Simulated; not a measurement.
# NLi3, PBE: a self-consistent calculation at fixed positions

Program: an electronic-structure code (development build), plane waves with its own PAW datasets. The cell is strained, with displaced atoms. It was generated, and needn't be a real material.

## Input

Lengths are in Å, energies in eV and positions fractional. Keys for the starting density, mixing and convergence are left out.

```yaml
crystal:
  lattice:
    - [1.756379, 3.042886, 0.021519]
    - [-1.813521, 3.075877, 0.029691]
    - [-0.008651, 0.031299, 3.74057]
  atoms:
    - { symbol: "N", position: [0.005716, 0.992283, 0.002881] }
    - { symbol: Li, position: [0.998061, 0.00637, 0.504008] }
    - { symbol: Li, position: [0.338102, 0.332023, 0.998567] }
    - { symbol: Li, position: [0.674667, 0.663217, 0.004666] }
kpoints:
  mp_grid: { grid: [6, 6, 5], shift: [0.0, 0.5, 0.5] }
magnetization:
  spin_polarized: false
scf:
  occupations: { method: fermi_dirac }
  lower_state_search: "off"
hamiltonian:
  pseudopotentials: { kind: paw }
  xc: pbe
basis:
  ecutwfc: 420
```

## Result

- Free energy: -999.5298 eV per cell, -249.8825 eV per atom (its zero depends on the PAW datasets)
- Energy extrapolated to zero smearing: -999.5298 eV per cell
- Valence electrons: 14
- k-points at the start of the run: 90
- Spin: not polarised

Electrons near each atom are the smooth valence density's integral over a sphere (radii in Å: N 1.02, Li 1.40). The spheres may overlap, only waves up to 11 Å⁻¹ are summed, and the values aren't ionic charges.

| Atom | Electrons |
|---|---|
| N 1 | 4.82 |
| Li 2 | 3.61 |
| Li 3 | 3.53 |
| Li 4 | 3.53 |

Long-wave Fourier components of the smooth valence density, as the integral over the cell of the density times exp(-iG·r), in electrons:

| h k l | d, Å | Re | Im |
|---|---|---|---|
| 0 0 1 | 3.740 | 6.41 | -0.07 |
| 0 1 0 | 3.108 | 3.71 | 0.08 |
| 1 1 0 | 3.059 | 3.67 | 0.04 |
| 1 0 0 | 3.058 | 3.71 | -0.04 |
| 0 1 1 | 2.405 | -0.56 | 0.18 |
| 1 1 1 | 2.387 | -0.68 | 0.14 |
| 0 1 -1 | 2.376 | -0.71 | 0.16 |
| 1 0 1 | 2.373 | -0.55 | -0.04 |
| 1 0 -1 | 2.362 | -0.67 | -0.06 |
| 1 1 -1 | 2.349 | -0.61 | 0.11 |
| 0 0 2 | 1.870 | 6.04 | -0.19 |
| 1 2 0 | 1.785 | 5.70 | -0.03 |
| 1 -1 0 | 1.785 | 5.69 | -0.20 |
| 2 1 0 | 1.757 | 5.59 | -0.23 |

This state isn't known to be the ground state.
